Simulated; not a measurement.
# Tl4Ca2O8, r2SCAN: a self-consistent calculation at fixed positions

Program: an electronic-structure code (development build), plane waves with its own PAW datasets. The cell is a slab in vacuum. It was generated, and needn't be a real material.

## Input

Lengths are in Å, energies in eV and positions fractional. Keys for the starting density, mixing and convergence are left out.

```yaml
crystal:
  lattice:
    - [10.5564, 0.0, 0.0]
    - [0.104711, -5.812929, 0.0]
    - [0.0, 0.0, 19.99582994]
  atoms:
    - { symbol: Tl, position: [0.93404, 0.332887, 0.47193339] }
    - { symbol: Tl, position: [0.421135, 0.825914, 0.51110141] }
    - { symbol: Tl, position: [0.071256, 0.842846, 0.51067152] }
    - { symbol: Tl, position: [0.575403, 0.331659, 0.46476196] }
    - { symbol: Ca, position: [0.760955, 0.800396, 0.42508863] }
    - { symbol: Ca, position: [0.241105, 0.377613, 0.55494186] }
    - { symbol: O, position: [0.367275, 0.45127, 0.45880197] }
    - { symbol: O, position: [0.866018, 0.718584, 0.51925596] }
    - { symbol: O, position: [0.629245, 0.690414, 0.51934898] }
    - { symbol: O, position: [0.133993, 0.489666, 0.45541288] }
    - { symbol: O, position: [0.986701, 0.155561, 0.57187183] }
    - { symbol: O, position: [0.481677, 0.165145, 0.57491137] }
    - { symbol: O, position: [0.758914, 0.163706, 0.47638946] }
    - { symbol: O, position: [0.235957, 0.005601, 0.49241524] }
kpoints:
  mp_grid: { grid: [2, 3, 1], shift: [0.5, 0.5, 0.0] }
magnetization:
  spin_polarized: false
scf:
  occupations: { method: methfessel_paxton, width: 0.0116 }
  lower_state_search: "off"
hamiltonian:
  pseudopotentials: { kind: paw }
  xc: r2scan
efield:
  axis: 3
  dipole_correction: true
  amplitude: -0.102
basis:
  ecutwfc: 500
```

## Result

- Free energy: -54011.5280 eV per cell, -3857.9663 eV per atom (its zero depends on the PAW datasets)
- Energy extrapolated to zero smearing: -54011.5280 eV per cell
- Valence electrons: 120
- k-points at the start of the run: 3
- Spin: not polarised

Electrons near each atom are the smooth valence density's integral over a sphere (radii in Å: Tl 1.40, Ca 1.40, O 0.95). The spheres may overlap, only waves up to 11 Å⁻¹ are summed, and the values aren't ionic charges.

| Atom | Electrons |
|---|---|
| Tl 1 | 11.25 |
| Tl 2 | 11.14 |
| Tl 3 | 11.32 |
| Tl 4 | 11.18 |
| Ca 5 | 8.49 |
| Ca 6 | 8.35 |
| O 7 | 5.42 |
| O 8 | 5.45 |
| O 9 | 5.42 |
| O 10 | 5.43 |
| O 11 | 5.43 |
| O 12 | 5.37 |
| O 13 | 5.55 |
| O 14 | 5.58 |

Long-wave Fourier components of the smooth valence density, as its integral over the cell times exp(-iG·r), in electrons:

| h k l | d, Å | Re | Im |
|---|---|---|---|
| 0 0 1 | 19.996 | -114 | -1.72 |
| 1 0 0 | 10.555 | 2.38 | -0.85 |
| 0 0 2 | 9.998 | 99.3 | 3.46 |
| 1 0 1 | 9.334 | 4.17 | 1.22 |
| 1 0 -1 | 9.334 | -8.94 | 1.21 |
| 1 0 2 | 7.258 | -9.20 | -2.21 |
| 1 0 -2 | 7.258 | 14.0 | -2.05 |
| 0 0 3 | 6.665 | -77.8 | -5.20 |
| 0 1 0 | 5.813 | -2.58 | -4.40 |
| 1 0 3 | 5.636 | 11.7 | 3.40 |
| 1 0 -3 | 5.636 | -16.3 | 2.92 |
| 0 1 1 | 5.582 | 4.69 | 7.98 |
| 0 1 -1 | 5.582 | 0.43 | -1.19 |
| 2 0 0 | 5.277 | 7.28 | 1.89 |

This state isn't known to be the ground state.
